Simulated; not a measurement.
# O12Co4Te4, PBE +U: a self-consistent calculation at fixed positions

Program: an electronic-structure code (development build), plane waves with its own PAW datasets. The cell is a known structure type with other elements put in, at an estimated volume. It was generated, and needn't be a real material.

## Input

Lengths are in Å, energies in eV and positions fractional. Keys for the starting density, mixing and convergence are left out.

```yaml
crystal:
  lattice:
    - [2.35863081, 0.0, 6.11818522]
    - [0.0, 5.3353683, 0.0]
    - [5.95998219, 0.0, -6.11818522]
  atoms:
    - { symbol: O, position: [0.2525, 0.012, 0.9265] }
    - { symbol: O, position: [0.7525, 0.012, 0.4265] }
    - { symbol: O, position: [0.2475, 0.512, 0.5735] }
    - { symbol: O, position: [0.7475, 0.512, 0.0735] }
    - { symbol: O, position: [0.2475, 0.988, 0.5735] }
    - { symbol: O, position: [0.7475, 0.988, 0.0735] }
    - { symbol: O, position: [0.2525, 0.488, 0.9265] }
    - { symbol: O, position: [0.7525, 0.488, 0.4265] }
    - { symbol: O, position: [0.3825, 0.25, 0.2745] }
    - { symbol: O, position: [0.8825, 0.25, 0.7745] }
    - { symbol: O, position: [0.1175, 0.75, 0.2255] }
    - { symbol: O, position: [0.6175, 0.75, 0.7255] }
    - { symbol: Co, position: [0.0135, 0.25, 0.3247], spin: 3.0 }
    - { symbol: Co, position: [0.5135, 0.25, 0.8247], spin: -3.0 }
    - { symbol: Co, position: [0.4865, 0.75, 0.1753], spin: 3.0 }
    - { symbol: Co, position: [0.9865, 0.75, 0.6753], spin: -3.0 }
    - { symbol: Te, position: [0.1096, 0.25, 0.9608] }
    - { symbol: Te, position: [0.6096, 0.25, 0.4608] }
    - { symbol: Te, position: [0.3904, 0.75, 0.5392] }
    - { symbol: Te, position: [0.8904, 0.75, 0.0392] }
kpoints:
  mp_grid: { grid: [3, 4, 3], shift: [0.0, 0.5, 0.0] }
magnetization:
  spin_polarized: true
scf:
  occupations: { method: methfessel_paxton, width: 0.179 }
hamiltonian:
  pseudopotentials: { kind: paw }
  xc: pbe
  hubbard:
    projectors: all-electron-ortho-atomic
    sites: [{ species: Co, l: d, u_eff: 5.91 }]
basis:
  ecutwfc: 420
```

## Result

- Free energy: -55196.5479 eV per cell, -2759.8274 eV per atom (its zero depends on the PAW datasets)
- Energy extrapolated to zero smearing: -55196.5479 eV per cell
- Valence electrons: 204
- k-points at the start of the run: 10
- Spin: collinear

Electrons near each atom are the smooth valence density's integral over a sphere (radii in Å: O 0.95, Co 1.39, Te 1.40). The spheres may overlap, only waves up to 11 Å⁻¹ are summed, and the values aren't ionic charges. The spin moments are the program's own, from other spheres that don't overlap.

| Atom | Electrons | Spin moment, μB |
|---|---|---|
| O 1 | 5.90 | -0.01 |
| O 2 | 5.90 | 0.01 |
| O 3 | 5.90 | -0.01 |
| O 4 | 5.90 | 0.01 |
| O 5 | 5.90 | -0.01 |
| O 6 | 5.90 | 0.01 |
| O 7 | 5.90 | -0.01 |
| O 8 | 5.90 | 0.01 |
| O 9 | 5.93 | 0.01 |
| O 10 | 5.93 | -0.01 |
| O 11 | 5.93 | 0.01 |
| O 12 | 5.93 | -0.01 |
| Co 13 | 15.38 | 2.80 |
| Co 14 | 15.38 | -2.80 |
| Co 15 | 15.38 | 2.80 |
| Co 16 | 15.38 | -2.80 |
| Te 17 | 16.66 | 0.00 |
| Te 18 | 16.66 | 0.00 |
| Te 19 | 16.66 | 0.00 |
| Te 20 | 16.66 | 0.00 |

Long-wave Fourier components of the smooth valence density, as its integral over the cell times exp(-iG·r), in electrons:

| h k l | d, Å | Re | Im |
|---|---|---|---|
| 1 0 -1 | 6.118 | 6.15 | 0.00 |
| 1 1 -1 | 4.021 | -0.80 | 0.00 |
| 1 -1 -1 | 4.021 | 0.80 | 0.00 |
| 1 0 1 | 3.990 | 18.2 | 0.00 |
| 0 0 2 | 3.881 | 12.2 | 0.00 |
| 1 1 1 | 3.195 | -46.6 | 0.00 |
| 1 -1 1 | 3.195 | 46.6 | 0.00 |
| 0 1 2 | 3.138 | 66.0 | 0.00 |
| 0 1 -2 | 3.138 | -66.0 | 0.00 |
| 2 0 -2 | 3.059 | -63.1 | 0.00 |
| 2 0 0 | 2.979 | 21.4 | 0.00 |
| 1 0 -3 | 2.847 | 1.37 | 0.00 |
| 0 2 0 | 2.668 | -63.8 | 0.00 |
| 2 1 -2 | 2.654 | -78.1 | 0.00 |

This state isn't known to be the ground state.
